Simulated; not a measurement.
# Au2Sb4La2, PBE: a self-consistent calculation at fixed positions

Program: an electronic-structure code (development build), plane waves with its own PAW datasets. The cell matches entry 1510213 of the Crystallography Open Database, at 1.034 times its volume per atom.

## Input

Lengths are in Å, energies in eV and positions fractional. Keys for the starting density, mixing and convergence are left out.

```yaml
crystal:
  lattice:
    - [4.484922, 0.0, 0.0]
    - [0.0, 4.484922, 0.0]
    - [0.0, 0.0, 10.547049]
  atoms:
    - { symbol: Au, position: [0.75, 0.25, 0.0] }
    - { symbol: Au, position: [0.25, 0.75, 0.0] }
    - { symbol: Sb, position: [0.25, 0.25, 0.1694] }
    - { symbol: Sb, position: [0.75, 0.75, 0.8306] }
    - { symbol: La, position: [0.25, 0.25, 0.75315] }
    - { symbol: La, position: [0.75, 0.75, 0.24685] }
    - { symbol: Sb, position: [0.75, 0.25, 0.5] }
    - { symbol: Sb, position: [0.25, 0.75, 0.5] }
kpoints:
  mp_grid: { grid: [4, 4, 2], shift: [0.0, 0.0, 0.0] }
magnetization:
  spin_polarized: false
scf:
  occupations: { method: fermi_dirac }
  lower_state_search: "off"
hamiltonian:
  pseudopotentials: { kind: paw }
  xc: pbe
basis:
  ecutwfc: 420
```

## Result

- Free energy: -64743.0428 eV per cell, -8092.8804 eV per atom (its zero depends on the PAW datasets)
- Energy extrapolated to zero smearing: -64743.0128 eV per cell
- Valence electrons: 120
- k-points at the start of the run: 12
- Spin: not polarised

Electrons near each atom are the smooth valence density's integral over a sphere (radii in Å: Au 1.40, Sb 1.40, La 1.40). The spheres may overlap, only waves up to 11 Å⁻¹ are summed, and the values aren't ionic charges.

| Atom | Electrons |
|---|---|
| Au 1 | 17.86 |
| Au 2 | 17.86 |
| Sb 3 | 13.19 |
| Sb 4 | 13.19 |
| La 5 | 8.19 |
| La 6 | 8.19 |
| Sb 7 | 13.05 |
| Sb 8 | 13.05 |

Long-wave Fourier components of the smooth valence density, as its integral over the cell times exp(-iG·r), in electrons:

| h k l | d, Å | Re | Im |
|---|---|---|---|
| 0 0 1 | 10.547 | 22.1 | 0.00 |
| 0 0 2 | 5.274 | 28.6 | 0.00 |
| 0 1 1 | 4.127 | -7.10 | 0.00 |
| 0 1 -1 | 4.127 | 7.10 | 0.00 |
| 1 0 1 | 4.127 | -7.10 | 0.00 |
| 1 0 -1 | 4.127 | 7.10 | 0.00 |
| 0 0 3 | 3.516 | -14.0 | 0.00 |
| 0 1 2 | 3.417 | -16.2 | 0.00 |
| 0 1 -2 | 3.417 | 16.2 | 0.00 |
| 1 0 2 | 3.417 | -16.2 | 0.00 |
| 1 0 -2 | 3.417 | 16.2 | 0.00 |
| 1 1 0 | 3.171 | 16.0 | 0.00 |
| 1 -1 0 | 3.171 | -16.0 | 0.00 |
| 1 1 1 | 3.037 | -3.08 | 0.00 |

This state isn't known to be the ground state.
